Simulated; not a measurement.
# Y2Se6Ag2Ba2, r2SCAN with spin-orbit coupling: a self-consistent calculation at fixed positions

Program: an electronic-structure code (development build), plane waves with its own PAW datasets. The cell is strained, with displaced atoms. It was generated, and needn't be a real material.

## Input

Lengths are in Å, energies in eV and positions fractional. Keys for the starting density, mixing and convergence are left out.

```yaml
crystal:
  lattice:
    - [4.348408, 0.105638, -0.019699]
    - [1.999388, -7.262332, -0.071644]
    - [0.049427, -0.093691, -11.025696]
  atoms:
    - { symbol: "Y", position: [0.003833, 0.994352, 0.989767] }
    - { symbol: "Y", position: [0.970463, 0.031298, 0.481474] }
    - { symbol: Se, position: [0.643195, 0.745718, 0.95414] }
    - { symbol: Se, position: [0.423036, 0.286276, 0.459596] }
    - { symbol: Se, position: [0.407979, 0.273913, 0.070566] }
    - { symbol: Se, position: [0.658826, 0.688597, 0.527543] }
    - { symbol: Ag, position: [0.516186, 0.978601, 0.747013] }
    - { symbol: Ag, position: [0.481246, 0.020875, 0.314537] }
    - { symbol: Se, position: [0.068894, 0.827325, 0.25355] }
    - { symbol: Se, position: [0.934607, 0.131563, 0.754256] }
    - { symbol: Ba, position: [0.26927, 0.491507, 0.75941] }
    - { symbol: Ba, position: [0.732627, 0.54588, 0.260837] }
kpoints:
  mp_grid: { grid: [4, 3, 2], shift: [0.0, 0.5, 0.5] }
magnetization:
  noncollinear: true
  spin_orbit: true
scf:
  occupations: { method: cold, width: 0.1928 }
hamiltonian:
  pseudopotentials: { kind: paw_fr }
  xc: r2scan
basis:
  ecutwfc: 500
```

## Result

- Free energy: -67672.5970 eV per cell, -5639.3831 eV per atom (its zero depends on the PAW datasets)
- Energy extrapolated to zero smearing: -67672.5970 eV per cell
- Valence electrons: 176
- k-points at the start of the run: 12
- Spin: spinor wavefunctions, with every site's spin moment under 0.01 μB

Electrons near each atom are the smooth valence density's integral over a sphere (radii in Å: Y 1.40, Se 1.40, Ag 1.40, Ba 1.40). The spheres may overlap, only waves up to 11 Å⁻¹ are summed, and the values aren't ionic charges.

| Atom | Electrons |
|---|---|
| Y 1 | 8.71 |
| Y 2 | 8.77 |
| Se 3 | 15.10 |
| Se 4 | 15.13 |
| Se 5 | 14.98 |
| Se 6 | 14.96 |
| Ag 7 | 18.17 |
| Ag 8 | 18.16 |
| Se 9 | 15.21 |
| Se 10 | 15.31 |
| Ba 11 | 7.28 |
| Ba 12 | 7.38 |

Long-wave Fourier components of the smooth valence density, as its integral over the cell times exp(-iG·r), in electrons:

| h k l | d, Å | Re | Im |
|---|---|---|---|
| 0 0 1 | 11.024 | -8.93 | -2.58 |
| 0 1 0 | 7.308 | 43.0 | 2.11 |
| 0 1 1 | 6.140 | 4.81 | 7.76 |
| 0 1 -1 | 6.043 | -5.59 | -1.16 |
| 0 0 2 | 5.512 | -6.71 | 16.3 |
| 0 1 2 | 4.438 | -30.2 | 12.2 |
| 0 1 -2 | 4.364 | -19.5 | -16.1 |
| 1 0 0 | 4.220 | -31.7 | 8.77 |
| 1 1 0 | 4.111 | -20.9 | 7.82 |
| 1 0 1 | 3.947 | -5.75 | -0.24 |
| 1 0 -1 | 3.936 | 19.2 | -5.13 |
| 1 1 1 | 3.869 | 18.2 | 1.57 |
| 1 1 -1 | 3.834 | -13.2 | 1.19 |
| 0 0 3 | 3.675 | 5.84 | -15.2 |

This state isn't known to be the ground state.
